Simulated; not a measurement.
# Cu10Tm2, PBE +U: a self-consistent calculation at fixed positions

Program: an electronic-structure code (development build), plane waves with its own PAW datasets. The cell is a known structure type with other elements put in, at an estimated volume. It was generated, and needn't be a real material.

## Input

Lengths are in Å, energies in eV and positions fractional. Keys for the starting density, mixing and convergence are left out.

```yaml
crystal:
  lattice:
    - [3.47422709, 3.47422709, 6.94845418]
    - [6.94845418, 3.47422709, 3.47422709]
    - [3.47422709, 6.94845418, 3.47422709]
  atoms:
    - { symbol: Cu, position: [0.3125, 0.3125, 0.3125] }
    - { symbol: Cu, position: [0.8125, 0.8125, 0.8125] }
    - { symbol: Cu, position: [0.0625, 0.5625, 0.0625] }
    - { symbol: Cu, position: [0.5625, 0.0625, 0.5625] }
    - { symbol: Cu, position: [0.0625, 0.5625, 0.5625] }
    - { symbol: Cu, position: [0.5625, 0.0625, 0.0625] }
    - { symbol: Cu, position: [0.0625, 0.0625, 0.5625] }
    - { symbol: Cu, position: [0.5625, 0.5625, 0.0625] }
    - { symbol: Cu, position: [0.125, 0.125, 0.125] }
    - { symbol: Cu, position: [0.625, 0.625, 0.625] }
    - { symbol: Tm, position: [0.0, 0.0, 0.0] }
    - { symbol: Tm, position: [0.5, 0.5, 0.5] }
kpoints:
  mp_grid: { grid: [4, 4, 4], shift: [0.0, 0.0, 0.0] }
magnetization:
  spin_polarized: true
scf:
  occupations: { method: fermi_dirac, width: 0.0248 }
hamiltonian:
  pseudopotentials: { kind: paw }
  xc: pbe
  hubbard:
    projectors: all-electron-ortho-atomic
    sites:
      - { species: Cu, l: d, u: 1.91, j: 0.59 }
      - { species: Tm, l: f, u: 7.99, j: 0.78 }
basis:
  ecutwfc: 420
```

## Result

- Free energy: -92073.2681 eV per cell, -7672.7723 eV per atom (its zero depends on the PAW datasets)
- Energy extrapolated to zero smearing: -92073.2536 eV per cell
- Valence electrons: 236
- k-points at the start of the run: 36 (the crystal's symmetry wasn't imposed)
- Spin: collinear

Electrons near each atom are the smooth valence density's integral over a sphere (radii in Å: Cu 1.40, Tm 1.40). The spheres may overlap, only waves up to 11 Å⁻¹ are summed, and the values aren't ionic charges. The spin moments are the program's own, from other spheres that don't overlap.

| Atom | Electrons | Spin moment, μB |
|---|---|---|
| Cu 1 | 18.87 | 0.03 |
| Cu 2 | 18.87 | 0.03 |
| Cu 3 | 18.87 | 0.04 |
| Cu 4 | 18.87 | 0.04 |
| Cu 5 | 18.87 | 0.04 |
| Cu 6 | 18.87 | 0.04 |
| Cu 7 | 18.87 | 0.04 |
| Cu 8 | 18.87 | 0.04 |
| Cu 9 | 18.25 | 0.02 |
| Cu 10 | 18.25 | 0.02 |
| Tm 11 | 20.65 | 2.05 |
| Tm 12 | 20.65 | 2.05 |

Long-wave Fourier components of the smooth valence density, as its integral over the cell times exp(-iG·r), in electrons:

| h k l | d, Å | Re | Im |
|---|---|---|---|
| 2 2 2 | 4.012 | -9.91 | -13.4 |
| 0 1 1 | 4.012 | -9.92 | 13.4 |
| 1 1 0 | 4.012 | -9.92 | 13.4 |
| 1 0 1 | 4.012 | -9.92 | 13.4 |
| 1 1 2 | 3.474 | 2.65 | -0.01 |
| 1 2 1 | 3.474 | 2.65 | -0.01 |
| 2 1 1 | 3.474 | 2.65 | -0.01 |
| 2 3 3 | 2.457 | 53.4 | 0.00 |
| 1 0 -1 | 2.457 | 53.4 | 0.00 |
| 3 2 3 | 2.457 | 53.4 | 0.00 |
| 0 1 -1 | 2.457 | 53.4 | 0.00 |
| 1 -1 0 | 2.457 | 53.4 | 0.00 |
| 3 3 2 | 2.457 | 53.4 | 0.00 |
| 0 0 2 | 2.095 | 57.1 | -56.8 |

This state isn't known to be the ground state. An open f shell has many self-consistent states, and a run often ends in a higher one.
